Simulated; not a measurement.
# Cu2Se2, PBE: a self-consistent calculation at fixed positions

Program: an electronic-structure code (development build), plane waves with its own PAW datasets. The cell is a known structure type with other elements put in, at an estimated volume. It was generated, and needn't be a real material.

## Input

Lengths are in Å, energies in eV and positions fractional. Keys for the starting density, mixing and convergence are left out.

```yaml
crystal:
  lattice:
    - [5.30991692, 2.65495846, 2.65495846]
    - [2.65495846, 5.30991692, 2.65495846]
    - [2.65495846, 2.65495846, 5.30991692]
  atoms:
    - { symbol: Cu, position: [0.0, 0.0, 0.0], spin: 1.0 }
    - { symbol: Cu, position: [0.5, 0.5, 0.5], spin: 1.0 }
    - { symbol: Se, position: [0.25, 0.25, 0.25] }
    - { symbol: Se, position: [0.75, 0.75, 0.75] }
kpoints:
  mp_grid: { grid: [6, 6, 6], shift: [0.5, 0.5, 0.5] }
magnetization:
  spin_polarized: true
scf:
  occupations: { method: fermi_dirac, width: 0.0253 }
hamiltonian:
  pseudopotentials: { kind: paw }
  xc: pbe
basis:
  ecutwfc: 420
```

## Result

- Free energy: -24188.5586 eV per cell, -6047.1397 eV per atom (its zero depends on the PAW datasets)
- Energy extrapolated to zero smearing: -24188.5561 eV per cell
- Valence electrons: 70
- k-points at the start of the run: 28
- Spin: collinear, with every site's spin moment under 0.01 μB

Electrons near each atom are the smooth valence density's integral over a sphere (radii in Å: Cu 1.40, Se 1.40). The spheres may overlap, only waves up to 11 Å⁻¹ are summed, and the values aren't ionic charges.

| Atom | Electrons |
|---|---|
| Cu 1 | 18.36 |
| Cu 2 | 18.36 |
| Se 3 | 14.98 |
| Se 4 | 14.98 |

Long-wave Fourier components of the smooth valence density, as the integral over the cell of the density times exp(-iG·r), in electrons:

| h k l | d, Å | Re | Im |
|---|---|---|---|
| 0 1 1 | 3.066 | 7.33 | 0.00 |
| 1 0 1 | 3.066 | 7.33 | 0.00 |
| 1 1 0 | 3.066 | 7.33 | 0.00 |
| 2 2 2 | 3.066 | 7.29 | 0.00 |
| 1 1 2 | 2.655 | 47.2 | 0.00 |
| 1 2 1 | 2.655 | 47.2 | 0.00 |
| 2 1 1 | 2.655 | 47.2 | 0.00 |
| 3 2 3 | 1.877 | 36.2 | 0.00 |
| 3 3 2 | 1.877 | 36.2 | 0.00 |
| 0 1 -1 | 1.877 | 36.2 | 0.00 |
| 1 0 -1 | 1.877 | 36.2 | 0.00 |
| 1 -1 0 | 1.877 | 36.2 | 0.00 |
| 2 3 3 | 1.877 | 36.2 | 0.00 |
| 3 2 1 | 1.601 | 6.43 | 0.00 |

This state isn't known to be the ground state.
